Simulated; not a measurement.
# K2PtSe2, a composed functional: a self-consistent calculation at fixed positions

Program: an electronic-structure code (development build), plane waves with its own PAW datasets. The cell is a known structure type with other elements put in, then strained and with its atoms displaced. It was generated, and needn't be a real material.

## Input

Lengths are in Å, energies in eV and positions fractional. Keys for the starting density, mixing and convergence are left out.

```yaml
crystal:
  lattice:
    - [-0.034113, 0.099722, 3.660427]
    - [4.753324, -3.540866, 1.687362]
    - [4.833135, 3.601345, -1.776398]
  atoms:
    - { symbol: K, position: [0.477032, 0.732443, 0.71498] }
    - { symbol: K, position: [0.513759, 0.323285, 0.346094] }
    - { symbol: Pt, position: [0.090564, 0.033221, 0.046213] }
    - { symbol: Se, position: [0.644761, 0.764533, 0.17943] }
    - { symbol: Se, position: [0.278042, 0.198049, 0.767755] }
kpoints:
  mp_grid: { grid: [5, 3, 3], shift: [0.5, 0.0, 0.5] }
magnetization:
  spin_polarized: false
scf:
  occupations: { method: fermi_dirac }
  lower_state_search: "off"
hamiltonian:
  pseudopotentials: { kind: paw }
  xc: { exchange: r2scan, correlation: pbe }
basis:
  ecutwfc: 500
```

## Result

- Free energy: -26577.6485 eV per cell, -5315.5297 eV per atom (its zero depends on the PAW datasets)
- Energy extrapolated to zero smearing: -26577.6481 eV per cell
- Valence electrons: 68
- k-points at the start of the run: 23
- Spin: not polarised

Electrons near each atom are the smooth valence density's integral over a sphere (radii in Å: K 1.40, Pt 1.40, Se 1.40). The spheres may overlap, only waves up to 11 Å⁻¹ are summed, and the values aren't ionic charges.

| Atom | Electrons |
|---|---|
| K 1 | 7.90 |
| K 2 | 7.91 |
| Pt 3 | 17.44 |
| Se 4 | 15.62 |
| Se 5 | 15.41 |

Long-wave Fourier components of the smooth valence density, as the integral over the cell of the density times exp(-iG·r), in electrons:

| h k l | d, Å | Re | Im |
|---|---|---|---|
| 0 0 1 | 5.811 | 16.9 | -2.03 |
| 0 1 0 | 5.737 | 17.0 | -1.82 |
| 0 1 1 | 4.792 | 29.2 | 4.35 |
| 0 1 -1 | 3.617 | 2.56 | 2.29 |
| 1 0 -1 | 3.438 | -8.55 | -4.45 |
| 1 1 0 | 3.394 | -8.76 | -17.3 |
| 1 0 0 | 3.337 | -10.2 | -9.02 |
| 1 1 -1 | 3.193 | -1.95 | -6.12 |
| 0 1 2 | 2.937 | 21.3 | -8.93 |
| 0 2 1 | 2.908 | 17.6 | -9.71 |
| 0 0 2 | 2.906 | -14.6 | -9.21 |
| 0 2 0 | 2.868 | -16.9 | -5.97 |
| 1 -1 -1 | 2.753 | 10.3 | 2.63 |
| 1 1 1 | 2.724 | 2.45 | -15.5 |

This state isn't known to be the ground state.
